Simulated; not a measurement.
# LiCoO2, HSE06: a self-consistent calculation at fixed positions

Program: an electronic-structure code (development build), plane waves with its own PAW datasets. The cell matches entry 1550397 of the Crystallography Open Database, at 1.009 times its volume per atom.

## Input

Lengths are in Å, energies in eV and positions fractional. Keys for the starting density, mixing and convergence are left out.

```yaml
crystal:
  lattice:
    - [1.413592, 2.448411, 0.0]
    - [-1.413592, 2.448411, 0.0]
    - [0.0, -1.632274, 4.703246]
  atoms:
    - { symbol: Li, position: [0.5, 0.5, 0.5], spin: 0.0 }
    - { symbol: Co, position: [0.0, 0.0, 0.0], spin: 3.0 }
    - { symbol: O, position: [0.2592, 0.2592, 0.7776], spin: 0.0 }
    - { symbol: O, position: [0.7408, 0.7408, 0.2224], spin: 0.0 }
kpoints:
  mp_grid: { grid: [5, 5, 2], shift: [0, 0, 0] }
magnetization:
  spin_polarized: true
scf:
  occupations: { method: fermi_dirac }
hamiltonian:
  pseudopotentials: { kind: paw }
  xc: hse06
basis:
  ecutwfc: 420
```

## Result

The hybrid ran on the mesh above. Its free energy and density were then corrected to a 7×7×4 mesh, by adding the change that a PBE run showed between the two meshes.

- Free energy: -6465.0916 eV per cell, -1616.2729 eV per atom (its zero depends on the PAW datasets)
- Valence electrons: 32
- k-points at the start of the run: 18
- Spin: collinear, with every site's spin moment under 0.01 μB

Electrons near each atom are the smooth valence density's integral over a sphere (radii in Å: Li 1.40, Co 1.39, O 0.95). The spheres may overlap, only waves up to 11 Å⁻¹ are summed, and the values aren't ionic charges.

| Atom | Electrons |
|---|---|
| Li 1 | 3.40 |
| Co 2 | 17.66 |
| O 3 | 5.77 |
| O 4 | 5.77 |

Long-wave Fourier components of the smooth valence density, as its integral over the cell times exp(-iG·r), in electrons:

| h k l | d, Å | Re | Im |
|---|---|---|---|
| 0 0 1 | 4.703 | 14.2 | 0.00 |
| 0 1 0 | 2.412 | 8.90 | 0.00 |
| 1 0 0 | 2.412 | 8.90 | 0.00 |
| 1 1 -1 | 2.412 | 8.90 | 0.00 |
| 0 0 2 | 2.352 | 5.52 | 0.00 |
| 0 1 -1 | 2.313 | 5.10 | 0.00 |
| 1 0 -1 | 2.313 | 5.10 | 0.00 |
| 1 1 0 | 2.313 | 5.10 | 0.00 |
| 0 1 1 | 2.011 | 17.0 | 0.00 |
| 1 0 1 | 2.011 | 17.0 | 0.00 |
| 1 1 -2 | 2.011 | 17.0 | 0.00 |
| 0 1 -2 | 1.849 | 5.98 | 0.00 |
| 1 0 -2 | 1.849 | 5.98 | 0.00 |
| 1 1 1 | 1.849 | 5.98 | 0.00 |

This state isn't known to be the ground state. A hybrid can settle in a wrong state on a partly filled d or f shell, so these values are doubtful.
